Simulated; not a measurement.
# F2S2Ce2, PBE +U: a self-consistent calculation at fixed positions

Program: an electronic-structure code (development build), plane waves with its own PAW datasets. The cell is strained, with displaced atoms. It was generated, and needn't be a real material.

## Input

Lengths are in Å, energies in eV and positions fractional. Keys for the starting density, mixing and convergence are left out.

```yaml
crystal:
  lattice:
    - [4.047289, 0.047837, 0.052605]
    - [0.047837, 4.052413, 0.030872]
    - [0.091555, 0.053732, 7.108151]
  atoms:
    - { symbol: F, position: [0.753919, 0.249171, 0.993926] }
    - { symbol: F, position: [0.248971, 0.758674, 0.001733] }
    - { symbol: S, position: [0.250583, 0.255341, 0.653985] }
    - { symbol: S, position: [0.753829, 0.746934, 0.351028] }
    - { symbol: Ce, position: [0.24036, 0.244812, 0.230179], spin: 1.0 }
    - { symbol: Ce, position: [0.758426, 0.736526, 0.763633], spin: -1.0 }
kpoints:
  mp_grid: { grid: [5, 5, 3], shift: [0.5, 0.0, 0.5] }
magnetization:
  spin_polarized: true
scf:
  occupations: { method: fermi_dirac }
hamiltonian:
  pseudopotentials: { kind: paw }
  xc: pbe
  hubbard:
    projectors: all-electron-ortho-atomic
    sites: [{ species: Ce, l: f, u_eff: 6.8 }]
basis:
  ecutwfc: 420
```

## Result

- Free energy: -16582.8614 eV per cell, -2763.8102 eV per atom (its zero depends on the PAW datasets)
- Energy extrapolated to zero smearing: -16582.8613 eV per cell
- Valence electrons: 50
- k-points at the start of the run: 38
- Spin: collinear
- Total spin moment of the cell: about 0.0 μB

Electrons near each atom are the smooth valence density's integral over a sphere (radii in Å: F 0.96, S 1.32, Ce 1.40). The spheres may overlap, only waves up to 11 Å⁻¹ are summed, and the values aren't ionic charges. The spin moments are the program's own, from other spheres that don't overlap.

| Atom | Electrons | Spin moment, μB |
|---|---|---|
| F 1 | 6.71 | 0.00 |
| F 2 | 6.70 | 0.00 |
| S 3 | 5.40 | 0.01 |
| S 4 | 5.40 | -0.01 |
| Ce 5 | 9.15 | 0.96 |
| Ce 6 | 9.16 | -0.95 |

Long-wave Fourier components of the smooth valence density, as the integral over the cell of the density times exp(-iG·r), in electrons:

| h k l | d, Å | Re | Im |
|---|---|---|---|
| 0 0 1 | 7.106 | 9.32 | 0.33 |
| 0 1 0 | 4.051 | -0.19 | -0.02 |
| 1 0 0 | 4.045 | 1.05 | 0.00 |
| 1 0 1 | 3.555 | -5.96 | -0.43 |
| 0 0 2 | 3.553 | -1.84 | -0.05 |
| 0 1 1 | 3.542 | -5.10 | -1.04 |
| 0 1 -1 | 3.497 | 5.90 | 0.40 |
| 1 0 -1 | 3.478 | 6.21 | -0.19 |
| 1 1 0 | 2.897 | -2.90 | -0.79 |
| 1 -1 0 | 2.830 | 2.39 | -0.64 |
| 1 1 1 | 2.710 | 11.9 | -0.40 |
| 1 0 2 | 2.704 | -6.50 | 0.10 |
| 0 1 2 | 2.691 | -4.59 | 0.03 |
| 1 1 -1 | 2.656 | 12.2 | -0.53 |

This state isn't known to be the ground state. An open f shell has many self-consistent states, and a run often ends in a higher one.
